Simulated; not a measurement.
# Br4Be2, r2SCAN: a self-consistent calculation at fixed positions

Program: an electronic-structure code (development build), plane waves with its own PAW datasets. The cell is strained, with displaced atoms. It was generated, and needn't be a real material.

## Input

Lengths are in Å, energies in eV and positions fractional. Keys for the starting density, mixing and convergence are left out.

```yaml
crystal:
  lattice:
    - [-0.069923, 0.076123, 5.615481]
    - [5.528411, -0.122464, -0.070251]
    - [2.684763, 5.067297, -2.771419]
  atoms:
    - { symbol: Br, position: [0.158713, 0.07758, 0.246581] }
    - { symbol: Br, position: [0.914385, 0.923839, 0.755408] }
    - { symbol: Br, position: [0.423163, 0.337342, 0.761392] }
    - { symbol: Br, position: [0.64147, 0.690278, 0.256174] }
    - { symbol: Be, position: [0.256578, 0.006509, 0.988734] }
    - { symbol: Be, position: [0.753576, 0.013538, 0.986343] }
kpoints:
  mp_grid: { grid: [4, 4, 4], shift: [0.0, 0.0, 0.5] }
magnetization:
  spin_polarized: false
scf:
  occupations: { method: gaussian, width: 0.0909 }
  lower_state_search: "off"
hamiltonian:
  pseudopotentials: { kind: paw }
  xc: r2scan
basis:
  ecutwfc: 500
```

## Result

- Free energy: -11364.7596 eV per cell, -1894.1266 eV per atom (its zero depends on the PAW datasets)
- Energy extrapolated to zero smearing: -11364.7596 eV per cell
- Valence electrons: 32
- k-points at the start of the run: 32
- Spin: not polarised

Electrons near each atom are the smooth valence density's integral over a sphere (radii in Å: Br 1.40, Be 1.31). The spheres may overlap, only waves up to 11 Å⁻¹ are summed, and the values aren't ionic charges.

| Atom | Electrons |
|---|---|
| Br 1 | 6.21 |
| Br 2 | 6.24 |
| Br 3 | 6.19 |
| Br 4 | 6.17 |
| Be 5 | 2.28 |
| Be 6 | 2.09 |

Long-wave Fourier components of the smooth valence density, as its integral over the cell times exp(-iG·r), in electrons:

| h k l | d, Å | Re | Im |
|---|---|---|---|
| 0 0 1 | 5.161 | 2.89 | 0.08 |
| 1 0 0 | 4.987 | -0.60 | -0.10 |
| 0 1 0 | 4.961 | 6.70 | 0.19 |
| 1 0 -1 | 4.877 | 0.57 | -0.65 |
| 0 1 1 | 4.784 | 6.51 | -1.16 |
| 1 -1 -1 | 3.985 | -0.84 | -0.38 |
| 1 1 0 | 3.890 | 0.80 | -0.10 |
| 1 -1 0 | 3.234 | 12.0 | -2.13 |
| 1 1 -1 | 3.125 | 11.6 | -2.78 |
| 1 1 1 | 3.088 | -11.0 | 3.34 |
| 1 -1 -2 | 3.080 | -11.1 | 1.24 |
| 0 1 -1 | 2.980 | -1.56 | 0.04 |
| 1 0 1 | 2.969 | -0.33 | 0.00 |
| 1 0 -2 | 2.899 | 0.47 | 0.36 |

This state isn't known to be the ground state.
